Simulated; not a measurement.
# V2Ni6, PBE +U: a self-consistent calculation at fixed positions

Program: an electronic-structure code (development build), plane waves with its own PAW datasets. The cell is a known structure type with other elements put in, at an estimated volume. It was generated, and needn't be a real material.

## Input

Lengths are in Å, energies in eV and positions fractional. Keys for the starting density, mixing and convergence are left out.

```yaml
crystal:
  lattice:
    - [4.990304, 0.0, 0.0]
    - [0.0, 4.148802, 0.0]
    - [0.0, 0.0, 4.422779]
  atoms:
    - { symbol: V, position: [0.0, 0.0, 0.667] }
    - { symbol: V, position: [0.5, 0.5, 0.333] }
    - { symbol: Ni, position: [0.25, 0.0, 0.167] }
    - { symbol: Ni, position: [0.75, 0.0, 0.167] }
    - { symbol: Ni, position: [0.75, 0.5, 0.833] }
    - { symbol: Ni, position: [0.25, 0.5, 0.833] }
    - { symbol: Ni, position: [0.0, 0.5, 0.333] }
    - { symbol: Ni, position: [0.5, 0.0, 0.667] }
kpoints:
  mp_grid: { grid: [4, 4, 4], shift: [0.5, 0.5, 0.0] }
magnetization:
  spin_polarized: false
scf:
  occupations: { method: fermi_dirac }
  lower_state_search: "off"
hamiltonian:
  pseudopotentials: { kind: paw }
  xc: pbe
  hubbard:
    projectors: all-electron-ortho-atomic
    sites:
      - { species: Ni, l: d, u_eff: 5.63 }
      - { species: V, l: d, u_eff: 3.81 }
basis:
  ecutwfc: 420
```

## Result

- Free energy: -40839.9778 eV per cell, -5104.9972 eV per atom (its zero depends on the PAW datasets)
- Energy extrapolated to zero smearing: -40839.8858 eV per cell
- Valence electrons: 134
- k-points at the start of the run: 12
- Spin: not polarised

Electrons near each atom are the smooth valence density's integral over a sphere (radii in Å: V 1.40, Ni 1.38). The spheres may overlap, only waves up to 11 Å⁻¹ are summed, and the values aren't ionic charges.

| Atom | Electrons |
|---|---|
| V 1 | 12.39 |
| V 2 | 12.39 |
| Ni 3 | 18.11 |
| Ni 4 | 18.11 |
| Ni 5 | 18.11 |
| Ni 6 | 18.11 |
| Ni 7 | 18.14 |
| Ni 8 | 18.14 |

Eigenvalues of the Hubbard occupation matrices (for one spin):

- V 1 3d: 0.24 0.29 0.31 0.46 0.57
- V 2 3d: 0.24 0.29 0.31 0.46 0.57
- Ni 3 3d: 0.89 0.90 0.90 0.91 0.92
- Ni 4 3d: 0.89 0.90 0.90 0.91 0.92
- Ni 5 3d: 0.89 0.90 0.90 0.91 0.92
- Ni 6 3d: 0.89 0.90 0.90 0.91 0.92
- Ni 7 3d: 0.89 0.89 0.90 0.91 0.92
- Ni 8 3d: 0.89 0.89 0.90 0.91 0.92

Long-wave Fourier components of the smooth valence density, as the integral over the cell of the density times exp(-iG·r), in electrons:

| h k l | d, Å | Re | Im |
|---|---|---|---|
| 0 0 1 | 4.423 | 5.42 | 0.00 |
| 1 0 1 | 3.310 | 0.00 | -9.53 |
| 1 0 -1 | 3.310 | 0.00 | 9.53 |
| 1 1 0 | 3.190 | -11.0 | 0.00 |
| 1 -1 0 | 3.190 | -11.0 | 0.00 |
| 0 1 1 | 3.026 | 0.00 | -9.53 |
| 0 1 -1 | 3.026 | 0.00 | 9.53 |
| 1 1 1 | 2.587 | 5.35 | 0.00 |
| 1 1 -1 | 2.587 | 5.35 | 0.00 |
| 1 -1 1 | 2.587 | 5.35 | 0.00 |
| 1 -1 -1 | 2.587 | 5.35 | 0.00 |
| 2 0 0 | 2.495 | -10.5 | 0.00 |
| 0 0 2 | 2.211 | -40.7 | 0.00 |
| 2 0 1 | 2.173 | -39.8 | 0.00 |

This state isn't known to be the ground state. Spin polarisation was switched off, and a magnetic state may lie much lower.
